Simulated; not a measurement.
# MgBr2O2H4, a composed functional: a self-consistent calculation at fixed positions

Program: an electronic-structure code (development build), plane waves with its own PAW datasets. The cell is a known structure type with other elements put in, at an estimated volume. It was generated, and needn't be a real material.

## Input

Lengths are in Å, energies in eV and positions fractional. Keys for the starting density, mixing and convergence are left out.

```yaml
crystal:
  lattice:
    - [3.807603, 4.394899, 0.0]
    - [3.807603, -4.394899, 0.0]
    - [0.558374, 0.0, -3.700817]
  atoms:
    - { symbol: Mg, position: [0.0, 0.0, 0.0] }
    - { symbol: Br, position: [0.23723, 0.23723, 0.4412] }
    - { symbol: Br, position: [0.76277, 0.76277, 0.5588] }
    - { symbol: O, position: [0.2342, 0.7658, 0.0] }
    - { symbol: O, position: [0.7658, 0.2342, 0.0] }
    - { symbol: H, position: [0.40955, 0.80195, 0.977] }
    - { symbol: H, position: [0.19805, 0.59045, 0.023] }
    - { symbol: H, position: [0.59045, 0.19805, 0.023] }
    - { symbol: H, position: [0.80195, 0.40955, 0.977] }
kpoints:
  mp_grid: { grid: [3, 3, 5], shift: [0.5, 0.5, 0.5] }
magnetization:
  spin_polarized: false
scf:
  occupations: { method: fermi_dirac }
  lower_state_search: "off"
hamiltonian:
  pseudopotentials: { kind: paw }
  xc:
    exchange: { pbe: { weight: 1.0, kappa: 0.484, mu: 0.2588 } }
    correlation: lda
basis:
  ecutwfc: 420
```

## Result

- Free energy: -8827.5666 eV per cell, -980.8407 eV per atom (its zero depends on the PAW datasets)
- Energy extrapolated to zero smearing: -8827.5666 eV per cell
- Valence electrons: 40
- k-points at the start of the run: 16
- Spin: not polarised

Electrons near each atom are the smooth valence density's integral over a sphere (radii in Å: Mg 1.40, Br 1.40, O 0.95, H 0.66). The spheres may overlap, only waves up to 11 Å⁻¹ are summed, and the values aren't ionic charges.

| Atom | Electrons |
|---|---|
| Mg 1 | 9.26 |
| Br 2 | 6.19 |
| Br 3 | 6.19 |
| O 4 | 5.97 |
| O 5 | 5.97 |
| H 6 | 0.95 |
| H 7 | 0.95 |
| H 8 | 0.95 |
| H 9 | 0.95 |

Long-wave Fourier components of the smooth valence density, as the integral over the cell of the density times exp(-iG·r), in electrons:

| h k l | d, Å | Re | Im |
|---|---|---|---|
| 0 1 0 | 5.718 | 9.91 | 0.00 |
| 1 0 0 | 5.718 | 9.91 | 0.00 |
| 1 -1 0 | 4.395 | 4.98 | 0.00 |
| 1 1 0 | 3.765 | 10.6 | 0.00 |
| 0 0 1 | 3.701 | 12.3 | 0.00 |
| 0 1 1 | 3.281 | 4.68 | 0.00 |
| 1 0 1 | 3.281 | 4.68 | 0.00 |
| 0 1 -1 | 2.958 | 9.12 | 0.00 |
| 1 0 -1 | 2.958 | 9.12 | 0.00 |
| 1 1 1 | 2.861 | 21.0 | 0.00 |
| 0 2 0 | 2.859 | -7.41 | 0.00 |
| 2 0 0 | 2.859 | -7.41 | 0.00 |
| 1 -1 1 | 2.831 | -7.80 | 0.00 |
| 1 -1 -1 | 2.831 | -7.80 | 0.00 |

This state isn't known to be the ground state.
